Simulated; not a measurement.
# Rh4Sn4, PBE: a self-consistent calculation at fixed positions

Program: an electronic-structure code (development build), plane waves with its own PAW datasets. The cell is a known structure type with other elements put in, then strained and with its atoms displaced. It was generated, and needn't be a real material.

## Input

Lengths are in Å, energies in eV and positions fractional. Keys for the starting density, mixing and convergence are left out.

```yaml
crystal:
  lattice:
    - [6.863474, 0.003436, -0.135617]
    - [0.003022, 6.146283, -0.093522]
    - [-0.068018, -0.053324, 3.606573]
  atoms:
    - { symbol: Rh, position: [0.191394, 0.954674, 0.303715] }
    - { symbol: Rh, position: [0.747188, 0.978819, 0.777875] }
    - { symbol: Rh, position: [0.656674, 0.539149, 0.734183] }
    - { symbol: Rh, position: [0.316152, 0.498604, 0.264525] }
    - { symbol: Sn, position: [0.551495, 0.168978, 0.351498] }
    - { symbol: Sn, position: [0.418396, 0.75711, 0.740033] }
    - { symbol: Sn, position: [0.096717, 0.287032, 0.76252] }
    - { symbol: Sn, position: [0.95481, 0.714397, 0.28433] }
kpoints:
  mp_grid: { grid: [3, 3, 5], shift: [0.5, 0.0, 0.0] }
magnetization:
  spin_polarized: false
scf:
  occupations: { method: fermi_dirac, width: 0.0404 }
  lower_state_search: "off"
hamiltonian:
  pseudopotentials: { kind: paw }
  xc: pbe
basis:
  ecutwfc: 420
```

## Result

- Free energy: -49706.4920 eV per cell, -6213.3115 eV per atom (its zero depends on the PAW datasets)
- Energy extrapolated to zero smearing: -49706.4770 eV per cell
- Valence electrons: 124
- k-points at the start of the run: 23
- Spin: not polarised

Electrons near each atom are the smooth valence density's integral over a sphere (radii in Å: Rh 1.40, Sn 1.40). The spheres may overlap, only waves up to 11 Å⁻¹ are summed, and the values aren't ionic charges.

| Atom | Electrons |
|---|---|
| Rh 1 | 16.67 |
| Rh 2 | 16.42 |
| Rh 3 | 16.56 |
| Rh 4 | 16.57 |
| Sn 5 | 12.52 |
| Sn 6 | 13.14 |
| Sn 7 | 12.25 |
| Sn 8 | 12.59 |

Long-wave Fourier components of the smooth valence density, as the integral over the cell of the density times exp(-iG·r), in electrons:

| h k l | d, Å | Re | Im |
|---|---|---|---|
| 1 0 0 | 6.860 | -10.0 | -5.94 |
| 0 1 0 | 6.144 | 0.67 | 11.4 |
| 1 1 0 | 4.577 | 6.14 | 5.52 |
| 1 -1 0 | 4.576 | 9.62 | 4.46 |
| 0 0 1 | 3.603 | -11.8 | 2.49 |
| 2 0 0 | 3.430 | -10.6 | -12.0 |
| 1 0 -1 | 3.242 | 31.2 | 11.1 |
| 0 1 -1 | 3.150 | -2.37 | 2.29 |
| 1 0 1 | 3.140 | -23.0 | -4.49 |
| 0 2 0 | 3.072 | 12.9 | -2.39 |
| 0 1 1 | 3.068 | -1.22 | -1.50 |
| 2 1 0 | 2.995 | -24.0 | -9.12 |
| 2 -1 0 | 2.995 | 12.3 | -4.85 |
| 1 1 -1 | 2.900 | -28.7 | 4.18 |

This state isn't known to be the ground state.
